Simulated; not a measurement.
# B3La3Pt6, r2SCAN: a self-consistent calculation at fixed positions

Program: an electronic-structure code (development build), plane waves with its own PAW datasets. The cell is disordered. It was generated, and needn't be a real material.

## Input

Lengths are in Å, energies in eV and positions fractional. Keys for the starting density, mixing and convergence are left out.

```yaml
crystal:
  lattice:
    - [6.50927, 0.157203, 0.307052]
    - [-0.4048, 5.210917, 1.093145]
    - [0.249794, -0.164605, 7.012478]
  atoms:
    - { symbol: B, position: [0.476222, 0.163411, 0.730893] }
    - { symbol: B, position: [0.307599, 0.380366, 0.867913] }
    - { symbol: B, position: [0.141265, 0.599527, 0.006547] }
    - { symbol: La, position: [0.585121, 0.437746, 0.366329] }
    - { symbol: La, position: [0.176413, 0.111994, 0.224572] }
    - { symbol: La, position: [0.781415, 0.891451, 0.605337] }
    - { symbol: Pt, position: [0.330678, 0.724302, 0.622451] }
    - { symbol: Pt, position: [0.139952, 0.019236, 0.81996] }
    - { symbol: Pt, position: [0.036634, 0.567724, 0.380597] }
    - { symbol: Pt, position: [0.663333, 0.988457, 0.170638] }
    - { symbol: Pt, position: [0.898833, 0.383728, 0.870055] }
    - { symbol: Pt, position: [0.491067, 0.698051, 0.964497] }
kpoints:
  mp_grid: { grid: [3, 4, 3], shift: [0.5, 0.0, 0.5] }
magnetization:
  spin_polarized: false
scf:
  occupations: { method: fermi_dirac }
  lower_state_search: "off"
hamiltonian:
  pseudopotentials: { kind: paw }
  xc: r2scan
basis:
  ecutwfc: 500
```

## Result

- Free energy: -94486.5491 eV per cell, -7873.8791 eV per atom (its zero depends on the PAW datasets)
- Energy extrapolated to zero smearing: -94486.4463 eV per cell
- Valence electrons: 150
- k-points at the start of the run: 19
- Spin: not polarised

Electrons near each atom are the smooth valence density's integral over a sphere (radii in Å: B 1.15, La 1.40, Pt 1.40). The spheres may overlap, only waves up to 11 Å⁻¹ are summed, and the values aren't ionic charges.

| Atom | Electrons |
|---|---|
| B 1 | 2.49 |
| B 2 | 2.81 |
| B 3 | 2.57 |
| La 4 | 8.29 |
| La 5 | 8.24 |
| La 6 | 8.29 |
| Pt 7 | 17.08 |
| Pt 8 | 17.17 |
| Pt 9 | 16.96 |
| Pt 10 | 16.96 |
| Pt 11 | 16.85 |
| Pt 12 | 17.09 |

Long-wave Fourier components of the smooth valence density, as the integral over the cell of the density times exp(-iG·r), in electrons:

| h k l | d, Å | Re | Im |
|---|---|---|---|
| 0 0 1 | 6.877 | 10.8 | 10.6 |
| 1 0 0 | 6.485 | 2.94 | -7.15 |
| 0 1 0 | 5.245 | 0.01 | 19.6 |
| 1 0 1 | 4.949 | 9.23 | 11.5 |
| 0 1 1 | 4.596 | 5.12 | -8.39 |
| 1 0 -1 | 4.517 | -21.9 | 1.16 |
| 1 -1 0 | 4.200 | -17.4 | 19.4 |
| 1 1 0 | 3.966 | 3.20 | -18.4 |
| 0 1 -1 | 3.844 | 13.6 | -10.3 |
| 1 1 1 | 3.767 | 26.9 | -2.49 |
| 1 -1 -1 | 3.733 | 6.43 | 9.15 |
| 1 -1 1 | 3.452 | 8.18 | 13.6 |
| 0 0 2 | 3.438 | -7.05 | 16.0 |
| 2 0 0 | 3.243 | 7.29 | -10.6 |

This state isn't known to be the ground state.
